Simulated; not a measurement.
# Cs4Si2P4, a composed functional: a self-consistent calculation at fixed positions

Program: an electronic-structure code (development build), plane waves with its own PAW datasets. The cell matches entry 1008522 of the Crystallography Open Database, at 1.022 times its volume per atom.

## Input

Lengths are in Å, energies in eV and positions fractional. Keys for the starting density, mixing and convergence are left out.

```yaml
crystal:
  lattice:
    - [0.0, 0.0, 6.240346]
    - [7.114055, -3.757704, 3.120173]
    - [7.114055, 3.757704, -3.120173]
  atoms:
    - { symbol: Cs, position: [0.3364, 0.0147, 0.6875] }
    - { symbol: Cs, position: [0.6636, 0.9853, 0.3125] }
    - { symbol: Cs, position: [0.1636, 0.6875, 0.0147] }
    - { symbol: Cs, position: [0.8364, 0.3125, 0.9853] }
    - { symbol: Si, position: [0.25, 0.5, 0.5] }
    - { symbol: Si, position: [0.75, 0.5, 0.5] }
    - { symbol: P, position: [0.348, 0.7393, 0.4353] }
    - { symbol: P, position: [0.652, 0.2607, 0.5647] }
    - { symbol: P, position: [0.152, 0.4353, 0.7393] }
    - { symbol: P, position: [0.848, 0.5647, 0.2607] }
kpoints:
  mp_grid: { grid: [2, 2, 2], shift: [0, 0, 0] }
magnetization:
  spin_polarized: false
scf:
  occupations: { method: methfessel_paxton, width: 0.0288 }
hamiltonian:
  pseudopotentials: { kind: paw }
  xc:
    exchange: hjs_pbesol
    correlation: pbesol
    exx: { coeff: 0.282, omega: 0.188 }
total_charge: 1
basis:
  ecutwfc: 420
```

## Result

The hybrid ran on the mesh above. Its free energy and density were then corrected to a 4×3×3 mesh, by adding the change that a PBEsol run showed between the two meshes.

- Free energy: -26715.9770 eV per cell, -2671.5977 eV per atom (its zero depends on the PAW datasets)
- Valence electrons: 63
- k-points at the start of the run: 5
- Spin: not polarised

Electrons near each atom are the smooth valence density's integral over a sphere (radii in Å: Cs 1.40, Si 1.40, P 1.39). The spheres may overlap, only waves up to 11 Å⁻¹ are summed, and the values aren't ionic charges.

| Atom | Electrons |
|---|---|
| Cs 1 | 6.67 |
| Cs 2 | 6.67 |
| Cs 3 | 6.67 |
| Cs 4 | 6.67 |
| Si 5 | 3.60 |
| Si 6 | 3.60 |
| P 7 | 4.50 |
| P 8 | 4.50 |
| P 9 | 4.50 |
| P 10 | 4.50 |

Long-wave Fourier components of the smooth valence density, as its integral over the cell times exp(-iG·r), in electrons:

| h k l | d, Å | Re | Im |
|---|---|---|---|
| 0 1 1 | 7.114 | 5.76 | 0.00 |
| 0 0 1 | 6.645 | -5.89 | 0.00 |
| 0 1 0 | 6.645 | -5.89 | 0.00 |
| 0 1 2 | 4.011 | -12.3 | 0.00 |
| 0 2 1 | 4.011 | -12.3 | 0.00 |
| 1 0 -2 | 3.980 | 6.66 | 0.00 |
| 1 1 1 | 3.980 | 6.66 | 0.00 |
| 1 2 0 | 3.980 | -6.66 | 0.00 |
| 1 -1 -1 | 3.980 | -6.66 | 0.00 |
| 0 1 -1 | 3.758 | -8.32 | 0.00 |
| 0 2 2 | 3.557 | -16.0 | 0.00 |
| 0 0 2 | 3.323 | 3.15 | 0.00 |
| 0 2 0 | 3.323 | 3.15 | 0.00 |
| 1 0 1 | 3.140 | 13.2 | 0.00 |

This state isn't known to be the ground state.
